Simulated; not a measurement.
# TeOs2MgO12, a composed functional: a self-consistent calculation at fixed positions

Program: an electronic-structure code (development build), plane waves with its own PAW datasets. The cell is a known structure type with other elements put in, at an estimated volume. It was generated, and needn't be a real material.

## Input

Lengths are in Å, energies in eV and positions fractional. Keys for the starting density, mixing and convergence are left out.

```yaml
crystal:
  lattice:
    - [2.636923, 4.567283, 0.0]
    - [-2.636923, 4.567283, 0.0]
    - [0.0, 0.0, 9.641931]
  atoms:
    - { symbol: Te, position: [0.0, 0.0, 0.0] }
    - { symbol: Os, position: [0.33333, 0.33334, 0.0] }
    - { symbol: Os, position: [0.66667, 0.66666, 0.0] }
    - { symbol: Mg, position: [0.0, 0.0, 0.5] }
    - { symbol: O, position: [0.307, 0.693, 0.1045] }
    - { symbol: O, position: [0.0, 0.307, 0.1045] }
    - { symbol: O, position: [0.693, 0.0, 0.1045] }
    - { symbol: O, position: [0.0, 0.693, 0.8955] }
    - { symbol: O, position: [0.693, 0.307, 0.8955] }
    - { symbol: O, position: [0.307, 0.0, 0.8955] }
    - { symbol: O, position: [0.307, 0.693, 0.3769] }
    - { symbol: O, position: [0.0, 0.307, 0.3769] }
    - { symbol: O, position: [0.693, 0.0, 0.3769] }
    - { symbol: O, position: [0.0, 0.693, 0.6231] }
    - { symbol: O, position: [0.693, 0.307, 0.6231] }
    - { symbol: O, position: [0.307, 0.0, 0.6231] }
kpoints:
  mp_grid: { grid: [4, 4, 2], shift: [0.0, 0.0, 0.0] }
magnetization:
  spin_polarized: false
scf:
  occupations: { method: fermi_dirac }
  lower_state_search: "off"
hamiltonian:
  pseudopotentials: { kind: paw }
  xc:
    exchange: { pbe: { weight: 1.0, kappa: 0.975, mu: 0.1816 } }
    correlation: pbe
basis:
  ecutwfc: 420
```

## Result

- Free energy: -38268.1255 eV per cell, -2391.7578 eV per atom (its zero depends on the PAW datasets)
- Energy extrapolated to zero smearing: -38267.6311 eV per cell
- Valence electrons: 130
- k-points at the start of the run: 8
- Spin: not polarised

Electrons near each atom are the smooth valence density's integral over a sphere (radii in Å: Te 1.40, Os 1.40, Mg 1.40, O 0.95). The spheres may overlap, only waves up to 11 Å⁻¹ are summed, and the values aren't ionic charges.

| Atom | Electrons |
|---|---|
| Te 1 | 15.69 |
| Os 2 | 15.03 |
| Os 3 | 15.03 |
| Mg 4 | 10.05 |
| O 5 | 5.74 |
| O 6 | 5.74 |
| O 7 | 5.74 |
| O 8 | 5.74 |
| O 9 | 5.74 |
| O 10 | 5.74 |
| O 11 | 5.17 |
| O 12 | 5.17 |
| O 13 | 5.17 |
| O 14 | 5.17 |
| O 15 | 5.17 |
| O 16 | 5.17 |

Long-wave Fourier components of the smooth valence density, as its integral over the cell times exp(-iG·r), in electrons:

| h k l | d, Å | Re | Im |
|---|---|---|---|
| 0 0 1 | 9.642 | 37.6 | 0.00 |
| 0 0 2 | 4.821 | 54.1 | 0.00 |
| 1 1 0 | 4.567 | 14.3 | 0.00 |
| 0 1 0 | 4.567 | 14.3 | 0.00 |
| 1 0 0 | 4.567 | 14.3 | 0.00 |
| 1 1 1 | 4.128 | -7.85 | 0.00 |
| 1 1 -1 | 4.128 | -7.85 | 0.00 |
| 0 1 1 | 4.128 | -7.85 | 0.00 |
| 0 1 -1 | 4.128 | -7.85 | 0.00 |
| 1 0 1 | 4.128 | -7.85 | 0.00 |
| 1 0 -1 | 4.128 | -7.85 | 0.00 |
| 1 1 2 | 3.316 | 8.36 | 0.00 |
| 1 1 -2 | 3.316 | 8.36 | 0.00 |
| 0 1 2 | 3.316 | 8.36 | 0.00 |

This state isn't known to be the ground state.
